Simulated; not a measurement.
# Lu2O6B2, PBE: a self-consistent calculation at fixed positions

Program: an electronic-structure code (development build), plane waves with its own PAW datasets. The cell matches entry 2300379 of the Crystallography Open Database, at 1.048 times its volume per atom.

## Input

Lengths are in Å, energies in eV and positions fractional. Keys for the starting density, mixing and convergence are left out.

```yaml
crystal:
  lattice:
    - [2.496452, 4.323977, 0.0]
    - [-2.496452, 4.323977, 0.0]
    - [-2.496452, 1.441322, 5.48932]
  atoms:
    - { symbol: Lu, position: [0.0, 0.0, 0.0] }
    - { symbol: Lu, position: [0.5, 0.0, 0.5] }
    - { symbol: O, position: [0.9713, 0.7787, 0.75] }
    - { symbol: O, position: [0.25, 0.2213, 0.75] }
    - { symbol: O, position: [0.5287, 0.5, 0.75] }
    - { symbol: O, position: [0.0287, 0.2213, 0.25] }
    - { symbol: O, position: [0.75, 0.7787, 0.25] }
    - { symbol: O, position: [0.4713, 0.5, 0.25] }
    - { symbol: B, position: [0.25, 0.5, 0.75] }
    - { symbol: B, position: [0.75, 0.5, 0.25] }
kpoints:
  mp_grid: { grid: [4, 5, 4], shift: [0.5, 0.5, 0.5] }
magnetization:
  spin_polarized: false
scf:
  occupations: { method: fermi_dirac }
  lower_state_search: "off"
hamiltonian:
  pseudopotentials: { kind: paw }
  xc: pbe
basis:
  ecutwfc: 420
```

## Result

- Free energy: -33196.9835 eV per cell, -3319.6984 eV per atom (its zero depends on the PAW datasets)
- Energy extrapolated to zero smearing: -33196.9835 eV per cell
- Valence electrons: 92
- k-points at the start of the run: 40
- Spin: not polarised

Electrons near each atom are the smooth valence density's integral over a sphere (radii in Å: Lu 1.40, O 0.95, B 1.15). The spheres may overlap, only waves up to 11 Å⁻¹ are summed, and the values aren't ionic charges.

| Atom | Electrons |
|---|---|
| Lu 1 | 22.90 |
| Lu 2 | 22.90 |
| O 3 | 5.88 |
| O 4 | 5.88 |
| O 5 | 5.88 |
| O 6 | 5.88 |
| O 7 | 5.88 |
| O 8 | 5.88 |
| B 9 | 5.14 |
| B 10 | 5.14 |

Long-wave Fourier components of the smooth valence density, as its integral over the cell times exp(-iG·r), in electrons:

| h k l | d, Å | Re | Im |
|---|---|---|---|
| 1 1 1 | 3.828 | 28.9 | 0.00 |
| 1 0 -1 | 3.828 | 28.9 | 0.00 |
| 0 1 0 | 3.828 | 28.9 | 0.00 |
| 0 1 2 | 2.982 | 42.3 | 0.00 |
| 1 0 1 | 2.982 | 42.3 | 0.00 |
| 1 1 -1 | 2.982 | 42.3 | 0.00 |
| 0 0 2 | 2.745 | 4.81 | 0.00 |
| 1 2 1 | 2.497 | 22.0 | 0.00 |
| 1 -1 -1 | 2.497 | 22.0 | 0.00 |
| 2 1 0 | 2.497 | 22.0 | 0.00 |
| 1 2 2 | 2.272 | 16.7 | 0.00 |
| 2 1 1 | 2.272 | -16.7 | 0.00 |
| 1 2 0 | 2.272 | -16.7 | 0.00 |
| 1 -1 0 | 2.272 | 16.7 | 0.00 |

This state isn't known to be the ground state.
